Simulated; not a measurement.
# Mn8Er4, PBE: a self-consistent calculation at fixed positions

Program: an electronic-structure code (development build), plane waves with its own PAW datasets. The cell is strained, with displaced atoms. It was generated, and needn't be a real material.

## Input

Lengths are in Å, energies in eV and positions fractional. Keys for the starting density, mixing and convergence are left out.

```yaml
crystal:
  lattice:
    - [2.568021, 4.423138, -0.037784]
    - [-2.599284, 4.441188, -0.002398]
    - [-0.057766, -0.037871, 8.608821]
  atoms:
    - { symbol: Mn, position: [0.980178, 0.028618, 0.986016] }
    - { symbol: Mn, position: [0.972714, 0.001488, 0.495346] }
    - { symbol: Mn, position: [0.857976, 0.787984, 0.244229] }
    - { symbol: Mn, position: [0.164413, 0.66188, 0.759143] }
    - { symbol: Mn, position: [0.332574, 0.832267, 0.259765] }
    - { symbol: Mn, position: [0.203292, 0.139807, 0.752687] }
    - { symbol: Mn, position: [0.844044, 0.342213, 0.251476] }
    - { symbol: Mn, position: [0.638065, 0.175774, 0.752213] }
    - { symbol: Er, position: [0.338447, 0.353524, 0.07868] }
    - { symbol: Er, position: [0.642879, 0.684978, 0.571603] }
    - { symbol: Er, position: [0.321903, 0.351676, 0.435274] }
    - { symbol: Er, position: [0.662315, 0.669355, 0.94665] }
kpoints:
  mp_grid: { grid: [4, 4, 2], shift: [0.0, 0.5, 0.5] }
magnetization:
  spin_polarized: false
scf:
  occupations: { method: fermi_dirac }
  lower_state_search: "off"
hamiltonian:
  pseudopotentials: { kind: paw }
  xc: pbe
basis:
  ecutwfc: 420
```

## Result

- Free energy: -79531.6443 eV per cell, -6627.6370 eV per atom (its zero depends on the PAW datasets)
- Energy extrapolated to zero smearing: -79530.4555 eV per cell
- Valence electrons: 208
- k-points at the start of the run: 16
- Spin: not polarised

Electrons near each atom are the smooth valence density's integral over a sphere (radii in Å: Mn 1.40, Er 1.40). The spheres may overlap, only waves up to 11 Å⁻¹ are summed, and the values aren't ionic charges.

| Atom | Electrons |
|---|---|
| Mn 1 | 14.57 |
| Mn 2 | 14.52 |
| Mn 3 | 14.70 |
| Mn 4 | 14.60 |
| Mn 5 | 14.61 |
| Mn 6 | 14.67 |
| Mn 7 | 14.68 |
| Mn 8 | 14.69 |
| Er 9 | 20.21 |
| Er 10 | 20.17 |
| Er 11 | 20.20 |
| Er 12 | 20.19 |

Long-wave Fourier components of the smooth valence density, as its integral over the cell times exp(-iG·r), in electrons:

| h k l | d, Å | Re | Im |
|---|---|---|---|
| 0 0 1 | 8.608 | 0.84 | -1.36 |
| 0 1 0 | 4.478 | -2.86 | 3.52 |
| 1 0 0 | 4.450 | -2.15 | -2.29 |
| 1 1 0 | 4.432 | 0.69 | 2.37 |
| 0 0 2 | 4.304 | -3.27 | 1.19 |
| 0 1 1 | 3.984 | -3.47 | 7.30 |
| 1 0 -1 | 3.979 | 2.86 | 8.85 |
| 0 1 -1 | 3.961 | -0.66 | -9.83 |
| 1 1 -1 | 3.955 | -0.50 | -1.82 |
| 1 0 1 | 3.927 | -0.87 | -3.41 |
| 1 1 1 | 3.926 | 2.22 | -0.69 |
| 1 0 -2 | 3.119 | -11.5 | 1.15 |
| 0 1 2 | 3.114 | -6.28 | 3.85 |
| 1 1 -2 | 3.102 | -3.57 | -4.86 |

This state isn't known to be the ground state.
